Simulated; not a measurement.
# Rh4Si4Sm2, r2SCAN +U: a self-consistent calculation at fixed positions

Program: an electronic-structure code (development build), plane waves with its own PAW datasets. The cell is a known structure type with other elements put in, at an estimated volume. It was generated, and needn't be a real material.

## Input

Lengths are in Å, energies in eV and positions fractional. Keys for the starting density, mixing and convergence are left out.

```yaml
crystal:
  lattice:
    - [0.0, 4.121126, 0.0]
    - [4.121126, 0.0, 0.0]
    - [4.121126, 4.121126, -10.35775]
  atoms:
    - { symbol: Rh, position: [0.75, 0.25, 0.25], spin: 1.0 }
    - { symbol: Rh, position: [0.75, 0.25, 0.75], spin: 1.0 }
    - { symbol: Rh, position: [0.25, 0.75, 0.25], spin: 1.0 }
    - { symbol: Rh, position: [0.25, 0.75, 0.75], spin: 1.0 }
    - { symbol: Si, position: [0.375, 0.375, 0.125] }
    - { symbol: Si, position: [0.375, 0.375, 0.625] }
    - { symbol: Si, position: [0.625, 0.625, 0.375] }
    - { symbol: Si, position: [0.625, 0.625, 0.875] }
    - { symbol: Sm, position: [0.0, 0.0, 0.0], spin: 5.0 }
    - { symbol: Sm, position: [0.0, 0.0, 0.5], spin: 5.0 }
kpoints:
  mp_grid: { grid: [5, 5, 2], shift: [0.5, 0.5, 0.5] }
magnetization:
  spin_polarized: true
scf:
  occupations: { method: fermi_dirac }
hamiltonian:
  pseudopotentials: { kind: paw }
  xc: r2scan
  hubbard:
    projectors: all-electron-ortho-atomic
    sites: [{ species: Sm, l: f, u: 4.9, j: 0.71 }]
basis:
  ecutwfc: 500
```

## Result

- Free energy: -44743.8764 eV per cell, -4474.3876 eV per atom (its zero depends on the PAW datasets)
- Energy extrapolated to zero smearing: -44743.7823 eV per cell
- Valence electrons: 116
- k-points at the start of the run: 25 (the crystal's symmetry wasn't imposed)
- Spin: collinear
- Total spin moment of the cell: about 11.0 μB

Electrons near each atom are the smooth valence density's integral over a sphere (radii in Å: Rh 1.40, Si 1.40, Sm 1.40). The spheres may overlap, only waves up to 11 Å⁻¹ are summed, and the values aren't ionic charges. The spin moments are the program's own, from other spheres that don't overlap.

| Atom | Electrons | Spin moment, μB |
|---|---|---|
| Rh 1 | 16.48 | 0.00 |
| Rh 2 | 16.48 | 0.00 |
| Rh 3 | 16.48 | 0.00 |
| Rh 4 | 16.48 | 0.00 |
| Si 5 | 3.70 | -0.01 |
| Si 6 | 3.70 | -0.01 |
| Si 7 | 3.70 | -0.01 |
| Si 8 | 3.70 | -0.01 |
| Sm 9 | 13.59 | 5.31 |
| Sm 10 | 13.59 | 5.31 |

Long-wave Fourier components of the smooth valence density, as its integral over the cell times exp(-iG·r), in electrons:

| h k l | d, Å | Re | Im |
|---|---|---|---|
| 0 0 2 | 5.179 | -32.7 | 0.00 |
| 0 1 0 | 3.829 | 15.9 | 0.00 |
| 0 1 2 | 3.829 | 15.9 | 0.00 |
| 1 0 0 | 3.829 | 15.9 | 0.00 |
| 1 0 2 | 3.829 | 15.9 | 0.00 |
| 1 1 2 | 2.914 | -21.3 | 0.00 |
| 1 -1 0 | 2.914 | -21.3 | 0.00 |
| 0 1 4 | 2.647 | 17.0 | 0.00 |
| 0 1 -2 | 2.647 | 17.0 | 0.00 |
| 1 0 4 | 2.647 | 17.0 | 0.00 |
| 1 0 -2 | 2.647 | 17.0 | 0.00 |
| 0 0 4 | 2.589 | 49.1 | 0.00 |
| 1 1 0 | 2.540 | 50.7 | 0.00 |
| 1 1 4 | 2.540 | 50.7 | 0.00 |

This state isn't known to be the ground state. An open f shell has many self-consistent states, and a run often ends in a higher one.
